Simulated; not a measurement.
# Li4Zn2Sn2Se8, r2SCAN: a self-consistent calculation at fixed positions

Program: an electronic-structure code (development build), plane waves with its own PAW datasets. The cell matches entry 7035178 of the Crystallography Open Database, at 1.027 times its volume per atom.

## Input

Lengths are in Å, energies in eV and positions fractional. Keys for the starting density, mixing and convergence are left out.

```yaml
crystal:
  lattice:
    - [6.74463, 0.0, 0.0]
    - [0.0, 7.093222, 0.0]
    - [-0.007325, 0.0, 8.397896]
  atoms:
    - { symbol: Li, position: [0.375, 0.159, 0.358] }
    - { symbol: Li, position: [0.875, 0.841, 0.858] }
    - { symbol: Li, position: [0.371, 0.6693, 0.092] }
    - { symbol: Li, position: [0.871, 0.3307, 0.592] }
    - { symbol: Zn, position: [0.36664, 0.67509, 0.61002] }
    - { symbol: Zn, position: [0.86664, 0.32491, 0.11002] }
    - { symbol: Sn, position: [0.86643, 0.82667, 0.35889] }
    - { symbol: Sn, position: [0.36643, 0.17333, 0.85889] }
    - { symbol: Se, position: [0.48956, 0.8181, 0.36109] }
    - { symbol: Se, position: [0.98956, 0.1819, 0.86109] }
    - { symbol: Se, position: [0.48933, 0.343, 0.61073] }
    - { symbol: Se, position: [0.98933, 0.657, 0.11073] }
    - { symbol: Se, position: [0.48955, 0.83501, 0.8544] }
    - { symbol: Se, position: [0.98955, 0.16499, 0.3544] }
    - { symbol: Se, position: [0.997, 0.67102, 0.60871] }
    - { symbol: Se, position: [0.497, 0.32898, 0.10871] }
kpoints:
  mp_grid: { grid: [3, 3, 2], shift: [0.5, 0.5, 0.5] }
magnetization:
  spin_polarized: false
scf:
  occupations: { method: fermi_dirac, width: 0.0909 }
  lower_state_search: "off"
hamiltonian:
  pseudopotentials: { kind: paw }
  xc: r2scan
basis:
  ecutwfc: 500
```

## Result

- Free energy: -63389.3436 eV per cell, -3961.8340 eV per atom (its zero depends on the PAW datasets)
- Energy extrapolated to zero smearing: -63389.3436 eV per cell
- Valence electrons: 192
- k-points at the start of the run: 6
- Spin: not polarised

Electrons near each atom are the smooth valence density's integral over a sphere (radii in Å: Li 1.40, Zn 1.40, Sn 1.40, Se 1.40). The spheres may overlap, only waves up to 11 Å⁻¹ are summed, and the values aren't ionic charges.

| Atom | Electrons |
|---|---|
| Li 1 | 2.74 |
| Li 2 | 2.74 |
| Li 3 | 2.78 |
| Li 4 | 2.78 |
| Zn 5 | 11.26 |
| Zn 6 | 11.26 |
| Sn 7 | 12.28 |
| Sn 8 | 12.28 |
| Se 9 | 15.13 |
| Se 10 | 15.13 |
| Se 11 | 15.11 |
| Se 12 | 15.11 |
| Se 13 | 15.13 |
| Se 14 | 15.13 |
| Se 15 | 15.12 |
| Se 16 | 15.12 |

Long-wave Fourier components of the smooth valence density, as the integral over the cell of the density times exp(-iG·r), in electrons:

| h k l | d, Å | Re | Im |
|---|---|---|---|
| 0 1 0 | 7.093 | -1.38 | 0.00 |
| 0 1 1 | 5.419 | 2.67 | -23.8 |
| 0 1 -1 | 5.419 | -2.67 | -23.8 |
| 1 0 -1 | 5.261 | -17.9 | 18.7 |
| 1 0 1 | 5.256 | 20.4 | -15.3 |
| 1 1 0 | 4.888 | 0.50 | -0.85 |
| 1 -1 0 | 4.888 | -0.50 | 0.85 |
| 1 1 -1 | 4.226 | -9.22 | -6.42 |
| 1 -1 -1 | 4.226 | -9.22 | -6.42 |
| 1 1 1 | 4.223 | -8.21 | -9.28 |
| 1 -1 1 | 4.223 | -8.21 | -9.28 |
| 0 0 2 | 4.199 | -0.83 | 0.53 |
| 0 1 2 | 3.613 | -14.2 | 67.0 |
| 0 1 -2 | 3.613 | -14.2 | -67.0 |

This state isn't known to be the ground state.
